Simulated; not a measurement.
# Ba3O6Zn3, PBE: a self-consistent calculation at fixed positions

Program: an electronic-structure code (development build), plane waves with its own PAW datasets. The cell is strained, with displaced atoms. It was generated, and needn't be a real material.

## Input

Lengths are in Å, energies in eV and positions fractional. Keys for the starting density, mixing and convergence are left out.

```yaml
crystal:
  lattice:
    - [5.850257, -0.023279, -0.021936]
    - [-2.945288, 5.073856, 0.002657]
    - [-0.025096, -0.01098, 6.654363]
  atoms:
    - { symbol: Ba, position: [0.364824, 0.007368, 0.34233] }
    - { symbol: Ba, position: [0.004747, 0.335419, 0.652371] }
    - { symbol: Ba, position: [0.662642, 0.646341, 0.009435] }
    - { symbol: O, position: [0.698223, 0.128094, 0.047251] }
    - { symbol: O, position: [0.862463, 0.565538, 0.372987] }
    - { symbol: O, position: [0.393453, 0.29067, 0.715077] }
    - { symbol: O, position: [0.113588, 0.687629, 0.955391] }
    - { symbol: O, position: [0.600175, 0.907339, 0.637487] }
    - { symbol: O, position: [0.31785, 0.433958, 0.288679] }
    - { symbol: Zn, position: [0.408252, 0.000213, 0.823188] }
    - { symbol: Zn, position: [0.00846, 0.425486, 0.174478] }
    - { symbol: Zn, position: [0.618769, 0.610363, 0.49507] }
kpoints:
  mp_grid: { grid: [4, 4, 3], shift: [0.0, 0.5, 0.5] }
magnetization:
  spin_polarized: false
scf:
  occupations: { method: fermi_dirac }
  lower_state_search: "off"
hamiltonian:
  pseudopotentials: { kind: paw }
  xc: pbe
basis:
  ecutwfc: 420
```

## Result

- Free energy: -31219.0919 eV per cell, -2601.5910 eV per atom (its zero depends on the PAW datasets)
- Energy extrapolated to zero smearing: -31219.0919 eV per cell
- Valence electrons: 102
- k-points at the start of the run: 24
- Spin: not polarised

Electrons near each atom are the smooth valence density's integral over a sphere (radii in Å: Ba 1.40, O 0.95, Zn 1.40). The spheres may overlap, only waves up to 11 Å⁻¹ are summed, and the values aren't ionic charges.

| Atom | Electrons |
|---|---|
| Ba 1 | 7.42 |
| Ba 2 | 7.49 |
| Ba 3 | 7.44 |
| O 4 | 5.64 |
| O 5 | 5.74 |
| O 6 | 5.66 |
| O 7 | 5.66 |
| O 8 | 5.68 |
| O 9 | 5.66 |
| Zn 10 | 11.98 |
| Zn 11 | 12.01 |
| Zn 12 | 11.95 |

Long-wave Fourier components of the smooth valence density, as the integral over the cell of the density times exp(-iG·r), in electrons:

| h k l | d, Å | Re | Im |
|---|---|---|---|
| 0 0 1 | 6.654 | -1.32 | -0.63 |
| 1 -1 0 | 5.083 | -13.1 | -0.94 |
| 0 1 0 | 5.062 | -12.9 | -0.07 |
| 1 0 0 | 5.048 | -12.3 | 1.91 |
| 1 -1 -1 | 4.049 | -19.0 | -0.89 |
| 1 0 -1 | 4.037 | 5.00 | 10.4 |
| 0 1 -1 | 4.035 | 6.74 | -20.2 |
| 1 -1 1 | 4.030 | -15.0 | -0.21 |
| 0 1 1 | 4.022 | 6.62 | 16.8 |
| 1 0 1 | 4.006 | 10.9 | -17.7 |
| 0 0 2 | 3.327 | -2.03 | -0.11 |
| 1 -2 0 | 2.933 | -21.6 | -9.88 |
| 2 -1 0 | 2.925 | -19.8 | 11.3 |
| 1 1 0 | 2.913 | -25.5 | -9.14 |

This state isn't known to be the ground state.
